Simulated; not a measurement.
# O8Nb2V2, revPBE: a self-consistent calculation at fixed positions

Program: an electronic-structure code (development build), plane waves with its own PAW datasets. The cell is a known structure type with other elements put in, at an estimated volume. It was generated, and needn't be a real material.

## Input

Lengths are in Å, energies in eV and positions fractional. Keys for the starting density, mixing and convergence are left out.

```yaml
crystal:
  lattice:
    - [0.0, 3.65952146, 0.0]
    - [6.10869186, -1.82976023, 0.0]
    - [1.96199061, 0.0, -6.07444237]
  atoms:
    - { symbol: O, position: [0.11344, 0.27468, 0.4853] }
    - { symbol: O, position: [0.83876, 0.72532, 0.5147] }
    - { symbol: O, position: [0.25313, 0.51886, 0.8539] }
    - { symbol: O, position: [0.73427, 0.48114, 0.1461] }
    - { symbol: Nb, position: [0.10317, 0.20634, 0.76946] }
    - { symbol: Nb, position: [0.89683, 0.79366, 0.23054] }
    - { symbol: O, position: [0.37116, 0.72492, 0.201] }
    - { symbol: O, position: [0.64624, 0.27508, 0.799] }
    - { symbol: O, position: [0.08013, 0.10966, 0.1391] }
    - { symbol: O, position: [0.97047, 0.89034, 0.8609] }
    - { symbol: V, position: [0.20479, 0.39422, 0.18645] }
    - { symbol: V, position: [0.81057, 0.60578, 0.81355] }
kpoints:
  mp_grid: { grid: [5, 3, 3], shift: [0.5, 0.0, 0.0] }
magnetization:
  spin_polarized: false
scf:
  occupations: { method: fermi_dirac, width: 0.014 }
  lower_state_search: "off"
hamiltonian:
  pseudopotentials: { kind: paw }
  xc: revpbe
basis:
  ecutwfc: 420
```

## Result

- Free energy: -19502.4172 eV per cell, -1625.2014 eV per atom (its zero depends on the PAW datasets)
- Energy extrapolated to zero smearing: -19502.4131 eV per cell
- Valence electrons: 100
- k-points at the start of the run: 23
- Spin: not polarised

Electrons near each atom are the smooth valence density's integral over a sphere (radii in Å: O 0.95, Nb 1.40, V 1.40). The spheres may overlap, only waves up to 11 Å⁻¹ are summed, and the values aren't ionic charges.

| Atom | Electrons |
|---|---|
| O 1 | 5.90 |
| O 2 | 5.90 |
| O 3 | 5.87 |
| O 4 | 5.87 |
| Nb 5 | 12.90 |
| Nb 6 | 12.90 |
| O 7 | 5.92 |
| O 8 | 5.92 |
| O 9 | 5.88 |
| O 10 | 5.88 |
| V 11 | 13.66 |
| V 12 | 13.66 |

Long-wave Fourier components of the smooth valence density, as its integral over the cell times exp(-iG·r), in electrons:

| h k l | d, Å | Re | Im |
|---|---|---|---|
| 0 0 1 | 6.074 | 17.6 | 0.00 |
| 0 1 0 | 5.813 | -17.9 | 0.00 |
| 0 1 1 | 5.045 | 3.64 | 0.00 |
| 0 1 -1 | 3.674 | -12.6 | 0.00 |
| 1 0 0 | 3.491 | 26.7 | -0.47 |
| 1 -1 0 | 3.491 | 26.7 | -0.47 |
| 1 0 1 | 3.155 | -7.89 | -0.12 |
| 1 -1 -1 | 3.155 | -7.89 | -0.12 |
| 0 1 2 | 3.113 | 2.43 | 0.00 |
| 0 0 2 | 3.037 | -27.2 | 0.00 |
| 0 2 1 | 3.006 | 26.8 | 0.00 |
| 1 0 -1 | 2.913 | 9.44 | -3.32 |
| 1 -1 1 | 2.913 | 9.44 | -3.32 |
| 0 2 0 | 2.906 | -13.8 | 0.00 |

This state isn't known to be the ground state.
